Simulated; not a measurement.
# S8B4Ba2, a composed functional: a self-consistent calculation at fixed positions

Program: an electronic-structure code (development build), plane waves with its own PAW datasets. The cell is strained, with displaced atoms. It was generated, and needn't be a real material.

## Input

Lengths are in Å, energies in eV and positions fractional. Keys for the starting density, mixing and convergence are left out.

```yaml
crystal:
  lattice:
    - [6.728838, -0.065883, -0.021661]
    - [3.442229, -7.975179, -0.110843]
    - [2.202419, -0.093135, -5.383509]
  atoms:
    - { symbol: S, position: [0.259329, 0.039221, 0.752559] }
    - { symbol: S, position: [0.32775, 0.971977, 0.245301] }
    - { symbol: B, position: [0.859877, 0.731503, 0.632951] }
    - { symbol: B, position: [0.600093, 0.253403, 0.124823] }
    - { symbol: B, position: [0.443031, 0.037972, 0.98295] }
    - { symbol: B, position: [0.498714, 0.950234, 0.431584] }
    - { symbol: S, position: [0.432521, 0.271583, 0.956393] }
    - { symbol: S, position: [0.688663, 0.741163, 0.449] }
    - { symbol: Ba, position: [0.884745, 0.328515, 0.541296] }
    - { symbol: Ba, position: [0.210168, 0.697901, 0.029958] }
    - { symbol: S, position: [0.673779, 0.08216, 0.354912] }
    - { symbol: S, position: [0.760891, 0.902129, 0.800575] }
    - { symbol: S, position: [0.13386, 0.579555, 0.587816] }
    - { symbol: S, position: [0.718858, 0.438384, 0.061512] }
kpoints:
  mp_grid: { grid: [3, 3, 4], shift: [0.0, 0.0, 0.5] }
magnetization:
  spin_polarized: false
scf:
  occupations: { method: fermi_dirac, width: 0.0252 }
  lower_state_search: "off"
hamiltonian:
  pseudopotentials: { kind: paw }
  xc: { exchange: r2scan, correlation: pbe }
basis:
  ecutwfc: 500
```

## Result

- Free energy: -19814.7433 eV per cell, -1415.3388 eV per atom (its zero depends on the PAW datasets)
- Energy extrapolated to zero smearing: -19814.7433 eV per cell
- Valence electrons: 80
- k-points at the start of the run: 18
- Spin: not polarised

Electrons near each atom are the smooth valence density's integral over a sphere (radii in Å: S 1.32, B 1.15, Ba 1.40). The spheres may overlap, only waves up to 11 Å⁻¹ are summed, and the values aren't ionic charges.

| Atom | Electrons |
|---|---|
| S 1 | 5.51 |
| S 2 | 6.14 |
| B 3 | 3.70 |
| B 4 | 3.24 |
| B 5 | 3.60 |
| B 6 | 3.68 |
| S 7 | 5.76 |
| S 8 | 5.86 |
| Ba 9 | 7.33 |
| Ba 10 | 7.32 |
| S 11 | 5.71 |
| S 12 | 5.84 |
| S 13 | 5.63 |
| S 14 | 5.41 |

Long-wave Fourier components of the smooth valence density, as the integral over the cell of the density times exp(-iG·r), in electrons:

| h k l | d, Å | Re | Im |
|---|---|---|---|
| 0 1 0 | 7.939 | 6.89 | 1.39 |
| 1 1 0 | 5.807 | -6.96 | 2.07 |
| 1 0 0 | 5.775 | -6.17 | 3.89 |
| 0 0 1 | 5.375 | -0.36 | 1.15 |
| 1 1 1 | 4.948 | 7.34 | 1.76 |
| 1 0 1 | 4.857 | -7.24 | -1.71 |
| 0 1 1 | 4.505 | -2.21 | -3.89 |
| 0 1 -1 | 4.399 | 1.03 | -1.35 |
| 1 2 0 | 4.047 | -14.6 | -5.73 |
| 1 -1 0 | 4.014 | -14.1 | -7.44 |
| 0 2 0 | 3.970 | 0.18 | 0.94 |
| 1 2 1 | 3.752 | 1.55 | 3.41 |
| 1 -1 1 | 3.635 | 0.39 | -4.33 |
| 1 0 -1 | 3.394 | -8.37 | -13.7 |

This state isn't known to be the ground state.
